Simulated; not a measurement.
# RhHo, r2SCAN: a self-consistent calculation at fixed positions

Program: an electronic-structure code (development build), plane waves with its own PAW datasets. The cell is a known structure type with other elements put in, then strained and with its atoms displaced. It was generated, and needn't be a real material.

## Input

Lengths are in Å, energies in eV and positions fractional. Keys for the starting density, mixing and convergence are left out.

```yaml
crystal:
  lattice:
    - [3.171013, 0.095928, -0.078789]
    - [0.095928, 3.369326, 0.005431]
    - [-0.078789, 0.005431, 3.441933]
  atoms:
    - { symbol: Rh, position: [0.00488, 0.990386, 0.004585] }
    - { symbol: Ho, position: [0.541585, 0.504505, 0.499675] }
kpoints:
  mp_grid: { grid: [6, 5, 5], shift: [0.0, 0.0, 0.5] }
magnetization:
  spin_polarized: false
scf:
  occupations: { method: fermi_dirac, width: 0.0235 }
hamiltonian:
  pseudopotentials: { kind: paw }
  xc: r2scan
basis:
  ecutwfc: 500
```

## Result

- Free energy: -17744.3388 eV per cell, -8872.1694 eV per atom (its zero depends on the PAW datasets)
- Energy extrapolated to zero smearing: -17744.3183 eV per cell
- Valence electrons: 38
- k-points at the start of the run: 76
- Spin: not polarised

Electrons near each atom are the smooth valence density's integral over a sphere (radii in Å: Rh 1.40, Ho 1.40). The spheres may overlap, only waves up to 11 Å⁻¹ are summed, and the values aren't ionic charges.

| Atom | Electrons |
|---|---|
| Rh 1 | 16.38 |
| Ho 2 | 19.15 |

Long-wave Fourier components of the smooth valence density, as its integral over the cell times exp(-iG·r), in electrons:

| h k l | d, Å | Re | Im |
|---|---|---|---|
| 0 0 1 | 3.439 | -2.81 | -0.38 |
| 0 1 0 | 3.365 | -2.82 | 1.13 |
| 1 0 0 | 3.164 | -2.31 | 3.30 |
| 0 1 1 | 2.412 | 20.0 | -0.02 |
| 0 1 -1 | 2.399 | 19.8 | 0.42 |
| 1 0 -1 | 2.386 | 19.4 | -2.95 |
| 1 1 0 | 2.376 | 19.2 | -2.95 |
| 1 0 1 | 2.275 | 18.4 | -3.23 |
| 1 -1 0 | 2.240 | 18.1 | -3.16 |
| 1 1 -1 | 1.985 | -2.37 | 3.06 |
| 1 1 1 | 1.926 | -2.36 | 2.54 |
| 1 -1 -1 | 1.910 | -2.49 | 1.68 |
| 1 -1 1 | 1.846 | -2.48 | 1.25 |
| 0 0 2 | 1.719 | 12.6 | -0.26 |

This state isn't known to be the ground state.
